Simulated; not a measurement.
# Hg2Cs4Se4, PBE: a self-consistent calculation at fixed positions

Program: an electronic-structure code (development build), plane waves with its own PAW datasets. The cell is strained, with displaced atoms. It was generated, and needn't be a real material.

## Input

Lengths are in Å, energies in eV and positions fractional. Keys for the starting density, mixing and convergence are left out.

```yaml
crystal:
  lattice:
    - [7.816701, -0.025445, 0.092504]
    - [-0.032114, 10.723609, 0.004215]
    - [0.053245, 0.001922, 4.544799]
  atoms:
    - { symbol: Hg, position: [0.504171, 0.500443, 0.99454] }
    - { symbol: Hg, position: [0.00642, 0.999496, 0.020495] }
    - { symbol: Cs, position: [0.389237, 0.840459, 0.503373] }
    - { symbol: Cs, position: [0.605336, 0.168962, 0.481945] }
    - { symbol: Cs, position: [0.885769, 0.666141, 0.499393] }
    - { symbol: Cs, position: [0.107695, 0.327449, 0.504123] }
    - { symbol: Se, position: [0.216943, 0.593076, 0.007453] }
    - { symbol: Se, position: [0.764038, 0.411087, 0.981977] }
    - { symbol: Se, position: [0.716317, 0.908572, 0.998615] }
    - { symbol: Se, position: [0.268019, 0.091738, 0.008744] }
kpoints:
  mp_grid: { grid: [3, 2, 4], shift: [0.5, 0.0, 0.0] }
magnetization:
  spin_polarized: false
scf:
  occupations: { method: cold, width: 0.0223 }
  lower_state_search: "off"
hamiltonian:
  pseudopotentials: { kind: paw }
  xc: pbe
basis:
  ecutwfc: 420
```

## Result

- Free energy: -72194.3336 eV per cell, -7219.4334 eV per atom (its zero depends on the PAW datasets)
- Energy extrapolated to zero smearing: -72194.3336 eV per cell
- Valence electrons: 140
- k-points at the start of the run: 14
- Spin: not polarised

Electrons near each atom are the smooth valence density's integral over a sphere (radii in Å: Hg 1.40, Cs 1.40, Se 1.40). The spheres may overlap, only waves up to 11 Å⁻¹ are summed, and the values aren't ionic charges.

| Atom | Electrons |
|---|---|
| Hg 1 | 18.79 |
| Hg 2 | 18.77 |
| Cs 3 | 6.71 |
| Cs 4 | 6.70 |
| Cs 5 | 6.70 |
| Cs 6 | 6.70 |
| Se 7 | 15.03 |
| Se 8 | 15.23 |
| Se 9 | 15.03 |
| Se 10 | 15.21 |

Long-wave Fourier components of the smooth valence density, as its integral over the cell times exp(-iG·r), in electrons:

| h k l | d, Å | Re | Im |
|---|---|---|---|
| 0 1 0 | 10.723 | 0.37 | 0.07 |
| 1 0 0 | 7.815 | -0.62 | -0.20 |
| 1 -1 0 | 6.335 | 17.7 | -2.55 |
| 1 1 0 | 6.297 | 16.9 | -2.04 |
| 0 2 0 | 5.362 | 45.1 | -0.24 |
| 0 0 1 | 4.544 | 64.1 | -1.61 |
| 1 -2 0 | 4.434 | 36.2 | 2.99 |
| 1 2 0 | 4.408 | -37.3 | -2.33 |
| 0 1 1 | 4.185 | -0.13 | -3.41 |
| 0 1 -1 | 4.182 | -0.59 | 4.63 |
| 1 0 1 | 3.969 | -2.85 | -2.19 |
| 2 0 0 | 3.908 | -15.2 | -7.15 |
| 1 0 -1 | 3.889 | 2.02 | 1.70 |
| 1 -1 1 | 3.725 | 29.4 | -2.89 |

This state isn't known to be the ground state.
